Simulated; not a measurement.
# Ca2Ir4, a composed functional: a self-consistent calculation at fixed positions

Program: an electronic-structure code (development build), plane waves with its own PAW datasets. The cell is a known structure type with other elements put in, at an estimated volume. It was generated, and needn't be a real material.

## Input

Lengths are in Å, energies in eV and positions fractional. Keys for the starting density, mixing and convergence are left out.

```yaml
crystal:
  lattice:
    - [0.0, 3.80606764, 3.80606764]
    - [3.80606764, 0.0, 3.80606764]
    - [3.80606764, 3.80606764, 0.0]
  atoms:
    - { symbol: Ca, position: [0.0, 0.0, 0.0] }
    - { symbol: Ca, position: [0.25, 0.25, 0.25] }
    - { symbol: Ir, position: [0.625, 0.625, 0.625] }
    - { symbol: Ir, position: [0.125, 0.625, 0.625] }
    - { symbol: Ir, position: [0.625, 0.625, 0.125] }
    - { symbol: Ir, position: [0.625, 0.125, 0.625] }
kpoints:
  mp_grid: { grid: [4, 4, 4], shift: [0.0, 0.0, 0.0] }
magnetization:
  spin_polarized: false
scf:
  occupations: { method: gaussian, width: 0.1193 }
  lower_state_search: "off"
hamiltonian:
  pseudopotentials: { kind: paw }
  xc: { exchange: { rpw86: 0.12, pbe: 0.88 }, correlation: pbe }
basis:
  ecutwfc: 420
```

## Result

- Free energy: -51419.0725 eV per cell, -8569.8454 eV per atom (its zero depends on the PAW datasets)
- Energy extrapolated to zero smearing: -51419.0507 eV per cell
- Valence electrons: 88
- k-points at the start of the run: 8
- Spin: not polarised

Electrons near each atom are the smooth valence density's integral over a sphere (radii in Å: Ca 1.40, Ir 1.40). The spheres may overlap, only waves up to 11 Å⁻¹ are summed, and the values aren't ionic charges.

| Atom | Electrons |
|---|---|
| Ca 1 | 8.59 |
| Ca 2 | 8.59 |
| Ir 3 | 16.01 |
| Ir 4 | 16.01 |
| Ir 5 | 16.01 |
| Ir 6 | 16.01 |

Long-wave Fourier components of the smooth valence density, as its integral over the cell times exp(-iG·r), in electrons:

| h k l | d, Å | Re | Im |
|---|---|---|---|
| 0 0 1 | 4.395 | -11.2 | 11.2 |
| 0 1 0 | 4.395 | -11.2 | 11.2 |
| 1 0 0 | 4.395 | -11.2 | 11.2 |
| 1 1 1 | 4.395 | -11.2 | -11.2 |
| 1 1 2 | 2.691 | 10.0 | 0.00 |
| 1 -1 0 | 2.691 | 10.0 | 0.00 |
| 0 1 -1 | 2.691 | 10.0 | 0.00 |
| 1 0 -1 | 2.691 | 10.0 | 0.00 |
| 1 2 1 | 2.691 | 10.0 | 0.00 |
| 2 1 1 | 2.691 | 10.0 | 0.00 |
| 1 -1 1 | 2.295 | 14.4 | -14.4 |
| 1 -1 -1 | 2.295 | 14.4 | 14.4 |
| 0 1 2 | 2.295 | 14.4 | 14.4 |
| 0 2 1 | 2.295 | 14.4 | 14.4 |

This state isn't known to be the ground state.
